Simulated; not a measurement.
# Y2Sc4, a composed functional: a self-consistent calculation at fixed positions

Program: an electronic-structure code (development build), plane waves with its own PAW datasets. The cell is disordered. It was generated, and needn't be a real material.

## Input

Lengths are in Å, energies in eV and positions fractional. Keys for the starting density, mixing and convergence are left out.

```yaml
crystal:
  lattice:
    - [5.81491, 0.524358, 0.863438]
    - [0.390592, 4.946863, -0.119977]
    - [0.229963, -0.730424, 5.061185]
  atoms:
    - { symbol: "Y", position: [0.340719, 0.581562, 0.494815] }
    - { symbol: "Y", position: [0.933662, 0.084458, 0.679562] }
    - { symbol: Sc, position: [0.921006, 0.486796, 0.276531] }
    - { symbol: Sc, position: [0.43117, 0.282764, 0.928811] }
    - { symbol: Sc, position: [0.605845, 0.996498, 0.31211] }
    - { symbol: Sc, position: [0.189306, 0.860822, 0.069932] }
kpoints:
  mp_grid: { grid: [3, 4, 4], shift: [0.0, 0.0, 0.0] }
magnetization:
  spin_polarized: false
scf:
  occupations: { method: cold, width: 0.1625 }
  lower_state_search: "off"
hamiltonian:
  pseudopotentials: { kind: paw }
  xc: { exchange: rpbe, correlation: lda }
basis:
  ecutwfc: 420
```

## Result

- Free energy: -16442.6969 eV per cell, -2740.4495 eV per atom (its zero depends on the PAW datasets)
- Energy extrapolated to zero smearing: -16442.6969 eV per cell
- Valence electrons: 66
- k-points at the start of the run: 26
- Spin: not polarised

Electrons near each atom are the smooth valence density's integral over a sphere (radii in Å: Y 1.40, Sc 1.40). The spheres may overlap, only waves up to 11 Å⁻¹ are summed, and the values aren't ionic charges.

| Atom | Electrons |
|---|---|
| Y 1 | 9.27 |
| Y 2 | 9.11 |
| Sc 3 | 9.68 |
| Sc 4 | 9.79 |
| Sc 5 | 9.76 |
| Sc 6 | 9.85 |

Long-wave Fourier components of the smooth valence density, as its integral over the cell times exp(-iG·r), in electrons:

| h k l | d, Å | Re | Im |
|---|---|---|---|
| 1 0 0 | 5.696 | -0.84 | -6.20 |
| 0 0 1 | 4.940 | -0.55 | -9.63 |
| 0 1 0 | 4.802 | 3.70 | -2.42 |
| 1 0 1 | 4.188 | 2.19 | -6.93 |
| 1 1 0 | 4.089 | 6.20 | 8.29 |
| 0 1 -1 | 3.842 | -3.68 | -6.36 |
| 1 0 -1 | 3.398 | -4.76 | -6.96 |
| 1 -1 0 | 3.360 | -6.97 | 0.69 |
| 1 -1 1 | 3.192 | -0.87 | -2.00 |
| 1 1 -1 | 3.179 | 2.74 | -11.1 |
| 0 1 1 | 3.147 | 11.0 | -0.26 |
| 1 1 1 | 3.122 | -2.82 | 12.3 |
| 2 0 0 | 2.848 | 5.49 | 7.63 |
| 2 0 1 | 2.725 | -7.80 | -2.13 |

This state isn't known to be the ground state.
